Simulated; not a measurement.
# PbCoF6, PBE with spin-orbit coupling: a self-consistent calculation at fixed positions

Program: an electronic-structure code (development build), plane waves with its own PAW datasets. The cell is a known structure type with other elements put in, then strained and with its atoms displaced. It was generated, and needn't be a real material.

## Input

Lengths are in Å, energies in eV and positions fractional. Keys for the starting density, mixing and convergence are left out.

```yaml
crystal:
  lattice:
    - [2.659548, 4.678742, 0.050438]
    - [-2.542449, 4.611135, 0.062744]
    - [-0.050056, -3.038091, 4.564557]
  atoms:
    - { symbol: Pb, position: [0.470037, 0.526734, 0.506961] }
    - { symbol: Co, position: [0.013206, 0.985663, 0.999744], spin: 3, spin_axis: [0.49415, 0.86932, 0.00937] }
    - { symbol: F, position: [0.235393, 0.635613, 0.75618] }
    - { symbol: F, position: [0.894582, 0.231903, 0.754194] }
    - { symbol: F, position: [0.635447, 0.897428, 0.770411] }
    - { symbol: F, position: [0.738051, 0.397595, 0.236267] }
    - { symbol: F, position: [0.099291, 0.762117, 0.258264] }
    - { symbol: F, position: [0.371179, 0.105788, 0.237268] }
kpoints:
  mp_grid: { grid: [4, 4, 4], shift: [0.5, 0.5, 0.0] }
magnetization:
  noncollinear: true
  spin_orbit: true
scf:
  occupations: { method: fermi_dirac, width: 0.0163 }
hamiltonian:
  pseudopotentials: { kind: paw_fr }
  xc: pbe
basis:
  ecutwfc: 420
```

## Result

- Free energy: -21919.0223 eV per cell, -2739.8778 eV per atom (its zero depends on the PAW datasets)
- Energy extrapolated to zero smearing: -21919.0214 eV per cell
- Valence electrons: 73
- k-points at the start of the run: 64
- Spin: spinor wavefunctions
- Total spin moment of the cell: about (-0.1, 0.3, 3.0) μB

Electrons near each atom are the smooth valence density's integral over a sphere (radii in Å: Pb 1.40, Co 1.39, F 0.96). The spheres may overlap, only waves up to 11 Å⁻¹ are summed, and the values aren't ionic charges. The spin moments are the program's own, under a smooth weight round each atom that overlaps its neighbours', so an atom can show some of a neighbour's spin and they needn't add up to the total.

| Atom | Electrons | Spin moment (x, y, z), μB |
|---|---|---|
| Pb 1 | 12.25 | 0.00, 0.00, -0.01 |
| Co 2 | 16.76 | -0.12, 0.27, 2.61 |
| F 3 | 6.77 | -0.01, 0.02, 0.20 |
| F 4 | 6.68 | -0.01, 0.02, 0.15 |
| F 5 | 6.69 | -0.01, 0.01, 0.14 |
| F 6 | 6.66 | 0.00, 0.01, 0.10 |
| F 7 | 6.76 | -0.01, 0.01, 0.13 |
| F 8 | 6.69 | -0.01, 0.01, 0.15 |

Long-wave Fourier components of the smooth valence density, as its integral over the cell times exp(-iG·r), in electrons:

| h k l | d, Å | Re | Im |
|---|---|---|---|
| 0 0 1 | 4.601 | 6.31 | 0.43 |
| 1 1 -1 | 4.368 | 5.75 | -1.71 |
| 1 0 0 | 4.364 | 6.18 | -2.53 |
| 0 1 0 | 4.290 | 6.51 | 3.68 |
| 1 1 0 | 3.898 | 27.1 | 0.75 |
| 1 0 -1 | 3.807 | 25.3 | 0.58 |
| 0 1 -1 | 3.735 | 26.0 | -1.47 |
| 1 0 1 | 2.768 | 14.2 | 1.62 |
| 0 1 1 | 2.758 | 15.8 | 0.24 |
| 1 1 -2 | 2.737 | 16.2 | 0.58 |
| 2 1 -1 | 2.690 | 1.62 | 0.51 |
| 1 2 -1 | 2.630 | 3.57 | 0.03 |
| 1 -1 0 | 2.600 | 4.45 | -1.04 |
| 1 1 1 | 2.399 | 2.91 | 0.36 |

This state isn't known to be the ground state.
